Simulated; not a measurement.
# Ba2P4Zn4, r2SCAN: a self-consistent calculation at fixed positions

Program: an electronic-structure code (development build), plane waves with its own PAW datasets. The cell is strained, with displaced atoms. It was generated, and needn't be a real material.

## Input

Lengths are in Å, energies in eV and positions fractional. Keys for the starting density, mixing and convergence are left out.

```yaml
crystal:
  lattice:
    - [-1.930765, 1.921183, 6.475495]
    - [4.033914, 0.140981, 0.009541]
    - [0.281961, 8.146621, -0.054666]
  atoms:
    - { symbol: Ba, position: [0.997405, 0.018282, 0.996908] }
    - { symbol: Ba, position: [0.987883, 0.992939, 0.495101] }
    - { symbol: P, position: [0.718005, 0.348045, 0.328645] }
    - { symbol: P, position: [0.725907, 0.341992, 0.815975] }
    - { symbol: P, position: [0.265522, 0.635666, 0.183059] }
    - { symbol: P, position: [0.275535, 0.617445, 0.686846] }
    - { symbol: Zn, position: [0.503287, 0.255472, 0.62914] }
    - { symbol: Zn, position: [0.502135, 0.254361, 0.122009] }
    - { symbol: Zn, position: [0.501851, 0.752137, 0.869808] }
    - { symbol: Zn, position: [0.503626, 0.77407, 0.37482] }
kpoints:
  mp_grid: { grid: [3, 5, 3], shift: [0.0, 0.5, 0.0] }
magnetization:
  spin_polarized: false
scf:
  occupations: { method: cold, width: 0.0683 }
  lower_state_search: "off"
hamiltonian:
  pseudopotentials: { kind: paw }
  xc: r2scan
basis:
  ecutwfc: 500
```

## Result

- Free energy: -28276.0841 eV per cell, -2827.6084 eV per atom (its zero depends on the PAW datasets)
- Energy extrapolated to zero smearing: -28276.0841 eV per cell
- Valence electrons: 88
- k-points at the start of the run: 23
- Spin: not polarised

Electrons near each atom are the smooth valence density's integral over a sphere (radii in Å: Ba 1.40, P 1.39, Zn 1.40). The spheres may overlap, only waves up to 11 Å⁻¹ are summed, and the values aren't ionic charges.

| Atom | Electrons |
|---|---|
| Ba 1 | 7.37 |
| Ba 2 | 7.37 |
| P 3 | 4.64 |
| P 4 | 4.63 |
| P 5 | 4.56 |
| P 6 | 4.61 |
| Zn 7 | 11.40 |
| Zn 8 | 11.29 |
| Zn 9 | 11.36 |
| Zn 10 | 11.34 |

Long-wave Fourier components of the smooth valence density, as the integral over the cell of the density times exp(-iG·r), in electrons:

| h k l | d, Å | Re | Im |
|---|---|---|---|
| 0 0 1 | 7.791 | -0.11 | 0.71 |
| 1 0 0 | 6.493 | -31.1 | 1.36 |
| 1 0 1 | 5.886 | 0.02 | -1.67 |
| 1 0 -1 | 4.405 | 0.21 | -0.11 |
| 0 0 2 | 3.895 | 1.72 | 0.84 |
| 1 0 2 | 3.865 | 3.18 | 1.12 |
| 0 1 0 | 3.852 | 3.64 | -1.12 |
| 1 -1 0 | 3.840 | 1.28 | 1.24 |
| 0 1 1 | 3.675 | -0.36 | -2.13 |
| 1 -1 1 | 3.476 | 0.35 | 0.98 |
| 1 -1 -1 | 3.414 | 0.99 | -0.75 |
| 2 0 1 | 3.358 | -0.27 | 0.12 |
| 0 1 -1 | 3.267 | -0.95 | 0.30 |
| 2 0 0 | 3.247 | 34.5 | -0.87 |

This state isn't known to be the ground state.
